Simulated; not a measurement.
# Fe2O2Cl2, r2SCAN +U: a self-consistent calculation at fixed positions

Program: an electronic-structure code (development build), plane waves with its own PAW datasets. The cell matches entry 1010309 of the Crystallography Open Database, at 0.968 times its volume per atom.

## Input

Lengths are in Å, energies in eV and positions fractional. Keys for the starting density, mixing and convergence are left out.

```yaml
crystal:
  lattice:
    - [3.71007646, 0.0, 0.0]
    - [0.0, 7.86536209, 0.0]
    - [0.0, 0.0, 3.26486728]
  atoms:
    - { symbol: Fe, position: [0.0, 0.097, 0.5] }
    - { symbol: Fe, position: [0.5, 0.903, 0.0] }
    - { symbol: O, position: [0.0, 0.917, 0.0] }
    - { symbol: O, position: [0.5, 0.083, 0.5] }
    - { symbol: Cl, position: [0.0, 0.305, 0.0] }
    - { symbol: Cl, position: [0.5, 0.695, 0.5] }
kpoints:
  mp_grid: { grid: [5, 3, 6], shift: [0.0, 0.0, 0.5] }
magnetization:
  spin_polarized: true
scf:
  occupations: { method: fermi_dirac, width: 0.0259 }
hamiltonian:
  pseudopotentials: { kind: paw }
  xc: r2scan
  hubbard:
    projectors: all-electron-ortho-atomic
    sites: [{ species: Fe, l: d, u_eff: 5.38 }]
basis:
  ecutwfc: 500
```

## Result

- Free energy: -12274.2847 eV per cell, -2045.7141 eV per atom (its zero depends on the PAW datasets)
- Energy extrapolated to zero smearing: -12274.2847 eV per cell
- Valence electrons: 58
- k-points at the start of the run: 18
- Spin: collinear
- Total spin moment of the cell: about 10.0 μB

Electrons near each atom are the smooth valence density's integral over a sphere (radii in Å: Fe 1.40, O 0.95, Cl 1.28). The spheres may overlap, only waves up to 11 Å⁻¹ are summed, and the values aren't ionic charges. The spin moments are the program's own, from other spheres that don't overlap.

| Atom | Electrons | Spin moment, μB |
|---|---|---|
| Fe 1 | 15.95 | 3.89 |
| Fe 2 | 15.95 | 3.89 |
| O 3 | 5.85 | 0.36 |
| O 4 | 5.85 | 0.36 |
| Cl 5 | 6.32 | 0.20 |
| Cl 6 | 6.32 | 0.20 |

Long-wave Fourier components of the smooth valence density, as its integral over the cell times exp(-iG·r), in electrons:

| h k l | d, Å | Re | Im |
|---|---|---|---|
| 0 1 0 | 7.865 | 30.1 | 0.00 |
| 0 2 0 | 3.933 | 6.48 | 0.00 |
| 1 1 0 | 3.356 | 0.00 | -16.2 |
| 1 -1 0 | 3.356 | 0.00 | 16.2 |
| 0 1 1 | 3.015 | 0.00 | 10.5 |
| 0 1 -1 | 3.015 | 0.00 | 10.5 |
| 1 2 0 | 2.699 | 0.00 | -8.74 |
| 1 -2 0 | 2.699 | 0.00 | 8.74 |
| 0 3 0 | 2.622 | -0.40 | 0.00 |
| 0 2 1 | 2.512 | 0.00 | 28.8 |
| 0 2 -1 | 2.512 | 0.00 | 28.8 |
| 1 0 1 | 2.451 | -6.90 | 0.00 |
| 1 0 -1 | 2.451 | -6.90 | 0.00 |
| 1 1 1 | 2.340 | -10.5 | 0.00 |

This state isn't known to be the ground state.
